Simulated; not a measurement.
# S8B4Ba2, PBE: a self-consistent calculation at fixed positions

Program: an electronic-structure code (development build), plane waves with its own PAW datasets. The cell is strained, with displaced atoms. It was generated, and needn't be a real material.

## Input

Lengths are in Å, energies in eV and positions fractional. Keys for the starting density, mixing and convergence are left out.

```yaml
crystal:
  lattice:
    - [6.784792, -0.041117, -0.096121]
    - [3.440957, -7.901111, -0.027274]
    - [2.28367, 0.001566, -5.533917]
  atoms:
    - { symbol: S, position: [0.274784, 0.03689, 0.772921] }
    - { symbol: S, position: [0.303025, 0.972781, 0.248566] }
    - { symbol: B, position: [0.890661, 0.715133, 0.608724] }
    - { symbol: B, position: [0.583563, 0.267577, 0.123869] }
    - { symbol: B, position: [0.460663, 0.041215, 0.913235] }
    - { symbol: B, position: [0.520369, 0.934116, 0.408249] }
    - { symbol: S, position: [0.442497, 0.267698, 0.98701] }
    - { symbol: S, position: [0.731143, 0.714669, 0.403279] }
    - { symbol: Ba, position: [0.895174, 0.299702, 0.549967] }
    - { symbol: Ba, position: [0.199013, 0.691608, 0.040822] }
    - { symbol: S, position: [0.685649, 0.099191, 0.327093] }
    - { symbol: S, position: [0.785189, 0.884635, 0.79336] }
    - { symbol: S, position: [0.121212, 0.571174, 0.610816] }
    - { symbol: S, position: [0.685696, 0.436617, 0.088769] }
kpoints:
  mp_grid: { grid: [3, 3, 3], shift: [0.0, 0.5, 0.5] }
magnetization:
  spin_polarized: false
scf:
  occupations: { method: fermi_dirac }
  lower_state_search: "off"
hamiltonian:
  pseudopotentials: { kind: paw }
  xc: pbe
basis:
  ecutwfc: 420
```

## Result

- Free energy: -19749.2276 eV per cell, -1410.6591 eV per atom (its zero depends on the PAW datasets)
- Energy extrapolated to zero smearing: -19749.2276 eV per cell
- Valence electrons: 80
- k-points at the start of the run: 14
- Spin: not polarised

Electrons near each atom are the smooth valence density's integral over a sphere (radii in Å: S 1.32, B 1.15, Ba 1.40). The spheres may overlap, only waves up to 11 Å⁻¹ are summed, and the values aren't ionic charges.

| Atom | Electrons |
|---|---|
| S 1 | 5.57 |
| S 2 | 5.53 |
| B 3 | 3.88 |
| B 4 | 4.01 |
| B 5 | 3.23 |
| B 6 | 2.97 |
| S 7 | 6.02 |
| S 8 | 5.63 |
| Ba 9 | 7.33 |
| Ba 10 | 7.35 |
| S 11 | 5.55 |
| S 12 | 5.74 |
| S 13 | 5.79 |
| S 14 | 5.50 |

Long-wave Fourier components of the smooth valence density, as the integral over the cell of the density times exp(-iG·r), in electrons:

| h k l | d, Å | Re | Im |
|---|---|---|---|
| 0 1 0 | 7.880 | 5.85 | 0.43 |
| 1 1 0 | 5.824 | -4.96 | 4.52 |
| 1 0 0 | 5.771 | -3.63 | 4.10 |
| 0 0 1 | 5.501 | 1.09 | -1.34 |
| 1 1 1 | 5.022 | 7.13 | 1.25 |
| 1 0 1 | 5.004 | -8.24 | -1.24 |
| 0 1 -1 | 4.522 | 1.16 | -1.96 |
| 0 1 1 | 4.499 | -1.66 | -2.23 |
| 1 2 0 | 4.044 | -13.5 | -9.64 |
| 1 -1 0 | 3.991 | -12.3 | -9.69 |
| 0 2 0 | 3.940 | -2.07 | -1.65 |
| 1 2 1 | 3.738 | 0.04 | 0.86 |
| 1 -1 1 | 3.716 | -0.95 | -6.93 |
| 1 1 -1 | 3.422 | 9.28 | 10.5 |

This state isn't known to be the ground state.
